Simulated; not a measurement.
# Cu4Ge2O8, PBE +U: a self-consistent calculation at fixed positions

Program: an electronic-structure code (development build), plane waves with its own PAW datasets. The cell matches entry 1524532 of the Crystallography Open Database, at 0.962 times its volume per atom.

## Input

Lengths are in Å, energies in eV and positions fractional. Keys for the starting density, mixing and convergence are left out.

```yaml
crystal:
  lattice:
    - [-2.7601095, 2.7601095, 4.63637203]
    - [2.7601095, -2.7601095, 4.63637203]
    - [2.7601095, 2.7601095, -4.63637203]
  atoms:
    - { symbol: Cu, position: [0.875, 0.625, 0.25], spin: 1.0 }
    - { symbol: Cu, position: [0.375, 0.625, 0.25], spin: 1.0 }
    - { symbol: Cu, position: [0.375, 0.625, 0.75], spin: -1.0 }
    - { symbol: Cu, position: [0.375, 0.125, 0.75], spin: -1.0 }
    - { symbol: Ge, position: [0.0, 0.0, 0.0] }
    - { symbol: Ge, position: [0.75, 0.25, 0.5] }
    - { symbol: O, position: [0.6, 0.359, 0.241] }
    - { symbol: O, position: [0.109, 0.368, 0.259] }
    - { symbol: O, position: [0.118, 0.359, 0.759] }
    - { symbol: O, position: [0.109, 0.85, 0.741] }
    - { symbol: O, position: [0.15, 0.891, 0.259] }
    - { symbol: O, position: [0.641, 0.4, 0.759] }
    - { symbol: O, position: [0.632, 0.891, 0.741] }
    - { symbol: O, position: [0.641, 0.882, 0.241] }
kpoints:
  mp_grid: { grid: [4, 4, 5], shift: [0.0, 0.0, 0.0] }
magnetization:
  spin_polarized: true
scf:
  occupations: { method: fermi_dirac, width: 0.1171 }
hamiltonian:
  pseudopotentials: { kind: paw }
  xc: pbe
  hubbard:
    projectors: all-electron-ortho-atomic
    sites: [{ species: Cu, l: d, u_eff: 6.56 }]
basis:
  ecutwfc: 420
```

## Result

- Free energy: -39618.7593 eV per cell, -2829.9114 eV per atom (its zero depends on the PAW datasets)
- Energy extrapolated to zero smearing: -39618.7590 eV per cell
- Valence electrons: 152
- k-points at the start of the run: 42
- Spin: collinear
- Total spin moment of the cell: about 0.0 μB

Electrons near each atom are the smooth valence density's integral over a sphere (radii in Å: Cu 1.40, Ge 1.40, O 0.95). The spheres may overlap, only waves up to 11 Å⁻¹ are summed, and the values aren't ionic charges. The spin moments are the program's own, from other spheres that don't overlap.

| Atom | Electrons | Spin moment, μB |
|---|---|---|
| Cu 1 | 19.27 | 0.69 |
| Cu 2 | 19.27 | 0.69 |
| Cu 3 | 19.27 | -0.69 |
| Cu 4 | 19.27 | -0.69 |
| Ge 5 | 15.08 | 0.00 |
| Ge 6 | 15.08 | 0.00 |
| O 7 | 5.81 | 0.01 |
| O 8 | 5.81 | 0.01 |
| O 9 | 5.81 | -0.01 |
| O 10 | 5.81 | -0.01 |
| O 11 | 5.81 | 0.01 |
| O 12 | 5.81 | -0.01 |
| O 13 | 5.81 | -0.01 |
| O 14 | 5.81 | 0.01 |

Long-wave Fourier components of the smooth valence density, as its integral over the cell times exp(-iG·r), in electrons:

| h k l | d, Å | Re | Im |
|---|---|---|---|
| 0 1 0 | 4.743 | -11.4 | 11.4 |
| 0 1 -1 | 4.743 | -11.4 | -11.4 |
| 1 0 0 | 4.743 | -11.4 | -11.4 |
| 1 0 -1 | 4.743 | -11.4 | 11.4 |
| 0 2 -1 | 2.986 | 18.4 | 0.00 |
| 1 1 0 | 2.986 | 18.4 | 0.00 |
| 1 1 -2 | 2.986 | 18.4 | 0.00 |
| 2 0 -1 | 2.986 | 18.4 | 0.00 |
| 1 -1 1 | 2.760 | 18.1 | 0.00 |
| 1 -1 -1 | 2.760 | 18.1 | 0.00 |
| 1 2 -2 | 2.697 | 32.5 | -32.5 |
| 1 2 -1 | 2.697 | 32.5 | 32.5 |
| 2 1 -2 | 2.697 | 32.5 | 32.5 |
| 2 1 -1 | 2.697 | 32.5 | -32.5 |

This state isn't known to be the ground state.
